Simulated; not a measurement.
# Ba3Mn3O9, PBEsol: a self-consistent calculation at fixed positions

Program: an electronic-structure code (development build), plane waves with its own PAW datasets. The cell is a slab in vacuum. It was generated, and needn't be a real material.

## Input

Lengths are in Å, energies in eV and positions fractional. Keys for the starting density, mixing and convergence are left out.

```yaml
crystal:
  lattice:
    - [8.497145, 0.0, 0.0]
    - [-2.248974, 5.183451, 0.0]
    - [0.0, 0.0, 12.801684]
  symmetry: { detect: false, time_reversal: true }
  atoms:
    - { symbol: Ba, position: [0.907599, 0.240586, 0.210961] }
    - { symbol: Ba, position: [0.517171, 0.559402, 0.29348] }
    - { symbol: Ba, position: [0.284431, 0.930713, 0.129009] }
    - { symbol: Mn, position: [0.485425, 0.528053, 0.025441], spin: 4.5 }
    - { symbol: Mn, position: [0.971793, 0.785951, 0.355463], spin: 4.5 }
    - { symbol: Mn, position: [0.820105, 0.687121, 0.066934], spin: 4.5 }
    - { symbol: O, position: [0.526764, 0.060704, 0.309187] }
    - { symbol: O, position: [0.627702, 0.82065, 0.10131] }
    - { symbol: O, position: [0.62174, 0.366781, 0.101146] }
    - { symbol: O, position: [0.2704, 0.418405, 0.111024] }
    - { symbol: O, position: [0.172061, 0.107375, 0.316943] }
    - { symbol: O, position: [0.176272, 0.663616, 0.321416] }
    - { symbol: O, position: [0.993655, 0.526685, 0.021541] }
    - { symbol: O, position: [0.992545, 0.026517, 0.023037] }
    - { symbol: O, position: [0.898294, 0.736993, 0.205362] }
kpoints:
  mp_grid: { grid: [3, 4, 1], shift: [0.5, 0.5, 0.0] }
magnetization:
  spin_polarized: true
scf:
  occupations: { method: gaussian, width: 0.2085 }
  lower_state_search: standard
hamiltonian:
  pseudopotentials: { kind: paw }
  xc: pbesol
basis:
  ecutwfc: 420
```

## Result

- Free energy: -34234.8468 eV per cell, -2282.3231 eV per atom (its zero depends on the PAW datasets)
- Energy extrapolated to zero smearing: -34234.7596 eV per cell
- Valence electrons: 129
- k-points at the start of the run: 6
- Spin: collinear
- Total spin moment of the cell: about 1.1 μB

Electrons near each atom are the smooth valence density's integral over a sphere (radii in Å: Ba 1.40, Mn 1.40, O 0.95). The spheres may overlap, only waves up to 11 Å⁻¹ are summed, and the values aren't ionic charges. The spin moments are the program's own, from other spheres that don't overlap.

| Atom | Electrons | Spin moment, μB |
|---|---|---|
| Ba 1 | 7.33 | 0.01 |
| Ba 2 | 7.31 | 0.01 |
| Ba 3 | 7.32 | 0.00 |
| Mn 4 | 14.56 | -2.93 |
| Mn 5 | 14.17 | 3.46 |
| Mn 6 | 14.88 | 2.45 |
| O 7 | 5.34 | -0.74 |
| O 8 | 5.54 | 0.02 |
| O 9 | 5.54 | 0.03 |
| O 10 | 5.46 | -0.06 |
| O 11 | 5.41 | -0.28 |
| O 12 | 5.36 | -0.47 |
| O 13 | 5.34 | -0.50 |
| O 14 | 5.36 | -0.41 |
| O 15 | 5.61 | 0.03 |

Long-wave Fourier components of the smooth valence density, as its integral over the cell times exp(-iG·r), in electrons:

| h k l | d, Å | Re | Im |
|---|---|---|---|
| 0 0 1 | 12.802 | 45.3 | -79.0 |
| 1 0 0 | 7.795 | 9.89 | 7.92 |
| 1 0 1 | 6.658 | -6.04 | 3.51 |
| 1 0 -1 | 6.658 | -10.2 | 20.4 |
| 0 0 2 | 6.401 | 3.77 | -18.6 |
| 1 -1 0 | 5.425 | 27.2 | -19.2 |
| 0 1 0 | 5.184 | -14.2 | 27.8 |
| 1 -1 1 | 4.995 | 5.02 | -7.68 |
| 1 -1 -1 | 4.995 | 32.5 | 12.3 |
| 1 0 2 | 4.947 | 6.45 | 18.0 |
| 1 0 -2 | 4.947 | -17.3 | -3.58 |
| 0 1 1 | 4.804 | -4.15 | 6.13 |
| 0 1 -1 | 4.804 | -36.1 | 4.25 |
| 0 0 3 | 4.267 | 36.0 | -27.9 |

This state isn't known to be the ground state.
